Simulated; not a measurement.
# Zr2Si2La, r2SCAN: a self-consistent calculation at fixed positions

Program: an electronic-structure code (development build), plane waves with its own PAW datasets. The cell is a known structure type with other elements put in, then strained and with its atoms displaced. It was generated, and needn't be a real material.

## Input

Lengths are in Å, energies in eV and positions fractional. Keys for the starting density, mixing and convergence are left out.

```yaml
crystal:
  lattice:
    - [-0.018147, 4.348288, -2.3e-05]
    - [4.353546, -0.018147, -0.011159]
    - [2.180761, 2.165098, -5.091146]
  atoms:
    - { symbol: Zr, position: [0.770827, 0.229732, 0.487068] }
    - { symbol: Zr, position: [0.225018, 0.736285, 0.523926] }
    - { symbol: Si, position: [0.349622, 0.376293, 0.247776] }
    - { symbol: Si, position: [0.598826, 0.613821, 0.760512] }
    - { symbol: La, position: [0.969754, 0.003673, 0.98269] }
kpoints:
  mp_grid: { grid: [5, 5, 4], shift: [0.0, 0.0, 0.0] }
magnetization:
  spin_polarized: false
scf:
  occupations: { method: fermi_dirac }
  lower_state_search: "off"
hamiltonian:
  pseudopotentials: { kind: paw }
  xc: r2scan
basis:
  ecutwfc: 500
```

## Result

- Free energy: -15933.6643 eV per cell, -3186.7329 eV per atom (its zero depends on the PAW datasets)
- Energy extrapolated to zero smearing: -15933.5953 eV per cell
- Valence electrons: 43
- k-points at the start of the run: 51
- Spin: not polarised

Electrons near each atom are the smooth valence density's integral over a sphere (radii in Å: Zr 1.40, Si 1.40, La 1.40). The spheres may overlap, only waves up to 11 Å⁻¹ are summed, and the values aren't ionic charges.

| Atom | Electrons |
|---|---|
| Zr 1 | 10.53 |
| Zr 2 | 10.51 |
| Si 3 | 3.89 |
| Si 4 | 3.91 |
| La 5 | 8.32 |

Long-wave Fourier components of the smooth valence density, as its integral over the cell times exp(-iG·r), in electrons:

| h k l | d, Å | Re | Im |
|---|---|---|---|
| 0 0 1 | 5.085 | -10.7 | 1.44 |
| 0 1 1 | 4.010 | 0.88 | 0.35 |
| 1 0 1 | 3.998 | 2.26 | 1.35 |
| 1 0 0 | 3.998 | 5.29 | 0.69 |
| 0 1 0 | 3.995 | 3.29 | -0.20 |
| 1 -1 0 | 3.089 | -5.54 | 2.38 |
| 1 1 1 | 3.064 | -5.79 | 0.50 |
| 0 1 2 | 2.682 | 6.90 | 0.67 |
| 1 0 2 | 2.674 | 3.17 | 1.46 |
| 1 0 -1 | 2.674 | 1.67 | 0.41 |
| 0 1 -1 | 2.668 | 5.18 | -0.23 |
| 1 -1 -1 | 2.645 | 12.7 | -0.28 |
| 1 -1 1 | 2.636 | 13.0 | -0.33 |
| 1 1 2 | 2.628 | 12.8 | 1.65 |

This state isn't known to be the ground state.
